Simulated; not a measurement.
# Cu4As4Mg4Sb, PBE: a self-consistent calculation at fixed positions

Program: an electronic-structure code (development build), plane waves with its own PAW datasets. The cell is a crystal's, with a point defect. It was generated, and needn't be a real material.

## Input

Lengths are in Å, energies in eV and positions fractional. Keys for the starting density, mixing and convergence are left out.

```yaml
crystal:
  lattice:
    - [4.101871, 0.046305, -6.60089]
    - [0.061497, 3.996299, 0.009647]
    - [3.966758, 0.076689, 6.515096]
  atoms:
    - { symbol: Cu, position: [0.003868, 0.010865, 0.010324] }
    - { symbol: Cu, position: [0.502234, 0.991289, 0.494884] }
    - { symbol: Cu, position: [0.253902, 0.47957, 0.259796] }
    - { symbol: Cu, position: [0.765138, 0.522416, 0.732084] }
    - { symbol: As, position: [0.420122, 0.97572, 0.087685] }
    - { symbol: As, position: [0.929047, 0.976126, 0.580274] }
    - { symbol: As, position: [0.311955, 0.458184, 0.652687] }
    - { symbol: As, position: [0.866281, 0.539481, 0.167255] }
    - { symbol: Mg, position: [0.135141, 0.066146, 0.358991] }
    - { symbol: Mg, position: [0.618468, 0.027893, 0.879464] }
    - { symbol: Mg, position: [0.125575, 0.497807, 0.867495] }
    - { symbol: Mg, position: [0.648213, 0.521822, 0.384165] }
    - { symbol: Sb, position: [0.445364, 0.487621, 0.007868] }
kpoints:
  mp_grid: { grid: [3, 5, 3], shift: [0.0, 0.0, 0.0] }
magnetization:
  spin_polarized: false
scf:
  occupations: { method: fermi_dirac }
  lower_state_search: "off"
hamiltonian:
  pseudopotentials: { kind: paw }
  xc: pbe
basis:
  ecutwfc: 420
```

## Result

- Free energy: -60094.7586 eV per cell, -4622.6737 eV per atom (its zero depends on the PAW datasets)
- Energy extrapolated to zero smearing: -60094.6793 eV per cell
- Valence electrons: 191
- k-points at the start of the run: 23
- Spin: not polarised

Electrons near each atom are the smooth valence density's integral over a sphere (radii in Å: Cu 1.40, As 1.40, Mg 1.40, Sb 1.40). The spheres may overlap, only waves up to 11 Å⁻¹ are summed, and the values aren't ionic charges.

| Atom | Electrons |
|---|---|
| Cu 1 | 18.45 |
| Cu 2 | 18.42 |
| Cu 3 | 18.57 |
| Cu 4 | 18.40 |
| As 5 | 15.07 |
| As 6 | 13.92 |
| As 7 | 14.19 |
| As 8 | 13.99 |
| Mg 9 | 9.39 |
| Mg 10 | 9.15 |
| Mg 11 | 9.60 |
| Mg 12 | 9.28 |
| Sb 13 | 14.34 |

Long-wave Fourier components of the smooth valence density, as its integral over the cell times exp(-iG·r), in electrons:

| h k l | d, Å | Re | Im |
|---|---|---|---|
| 1 0 0 | 6.935 | -6.63 | -7.74 |
| 0 0 1 | 6.806 | 8.84 | -3.80 |
| 1 0 -1 | 6.557 | 32.1 | -6.78 |
| 1 0 1 | 4.032 | -11.1 | -3.49 |
| 0 1 0 | 3.995 | -10.8 | -1.14 |
| 2 0 -1 | 3.877 | 14.4 | 11.4 |
| 1 0 -2 | 3.809 | -16.4 | 3.48 |
| 1 1 0 | 3.498 | -7.70 | 4.05 |
| 0 1 1 | 3.489 | -5.34 | -1.41 |
| 2 0 0 | 3.467 | 9.12 | 15.5 |
| 1 -1 0 | 3.427 | 14.9 | 3.56 |
| 1 -1 -1 | 3.420 | 0.43 | -0.77 |
| 1 1 -1 | 3.404 | 16.8 | -2.69 |
| 0 1 -1 | 3.403 | -4.85 | 1.98 |

This state isn't known to be the ground state.
